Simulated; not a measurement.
# O3VLa, PBE: a self-consistent calculation at fixed positions

Program: an electronic-structure code (development build), plane waves with its own PAW datasets. The cell is a crystal's, with a point defect. It was generated, and needn't be a real material.

## Input

Lengths are in Å, energies in eV and positions fractional. Keys for the starting density, mixing and convergence are left out.

```yaml
crystal:
  lattice:
    - [4.126042, -0.082993, 0.002384]
    - [-0.082993, 3.802816, -0.013133]
    - [0.002384, -0.013133, 3.855999]
  atoms:
    - { symbol: O, position: [0.506073, 0.503006, 0.9866] }
    - { symbol: O, position: [0.01464, 0.503666, 0.498039] }
    - { symbol: V, position: [0.505485, 0.008965, 0.49645], spin: 2.0 }
    - { symbol: La, position: [0.001503, 0.028323, 0.995628] }
    - { symbol: O, position: [0.513951, 0.495146, 0.504156] }
kpoints:
  mp_grid: { grid: [5, 5, 5], shift: [0.5, 0.5, 0.5] }
magnetization:
  spin_polarized: true
scf:
  occupations: { method: fermi_dirac }
hamiltonian:
  pseudopotentials: { kind: paw }
  xc: pbe
basis:
  ecutwfc: 420
```

## Result

- Free energy: -10860.4099 eV per cell, -2172.0820 eV per atom (its zero depends on the PAW datasets)
- Energy extrapolated to zero smearing: -10860.3552 eV per cell
- Valence electrons: 42
- k-points at the start of the run: 63
- Spin: collinear
- Total spin moment of the cell: about 2.1 μB

Electrons near each atom are the smooth valence density's integral over a sphere (radii in Å: O 0.95, V 1.40, La 1.40). The spheres may overlap, only waves up to 11 Å⁻¹ are summed, and the values aren't ionic charges. The spin moments are the program's own, from other spheres that don't overlap.

| Atom | Electrons | Spin moment, μB |
|---|---|---|
| O 1 | 5.47 | -0.04 |
| O 2 | 5.49 | 0.10 |
| V 3 | 12.73 | 1.29 |
| La 4 | 8.39 | 0.11 |
| O 5 | 5.61 | -0.14 |

Long-wave Fourier components of the smooth valence density, as the integral over the cell of the density times exp(-iG·r), in electrons:

| h k l | d, Å | Re | Im |
|---|---|---|---|
| 1 0 0 | 4.123 | -8.80 | 0.45 |
| 0 0 1 | 3.856 | -8.93 | 0.41 |
| 0 1 0 | 3.800 | 0.32 | -1.51 |
| 1 -1 0 | 2.855 | -0.30 | 0.15 |
| 1 0 1 | 2.818 | 7.21 | -0.34 |
| 1 0 -1 | 2.815 | 7.24 | 0.09 |
| 1 1 0 | 2.738 | -0.45 | 0.11 |
| 0 1 -1 | 2.716 | -0.42 | 0.44 |
| 0 1 1 | 2.697 | -0.45 | -0.49 |
| 1 -1 1 | 2.301 | 12.5 | 1.26 |
| 1 -1 -1 | 2.288 | 12.4 | 0.00 |
| 1 1 -1 | 2.237 | 11.9 | -1.98 |
| 1 1 1 | 2.228 | 12.0 | -0.77 |
| 2 0 0 | 2.062 | 16.6 | -1.79 |

This state isn't known to be the ground state.
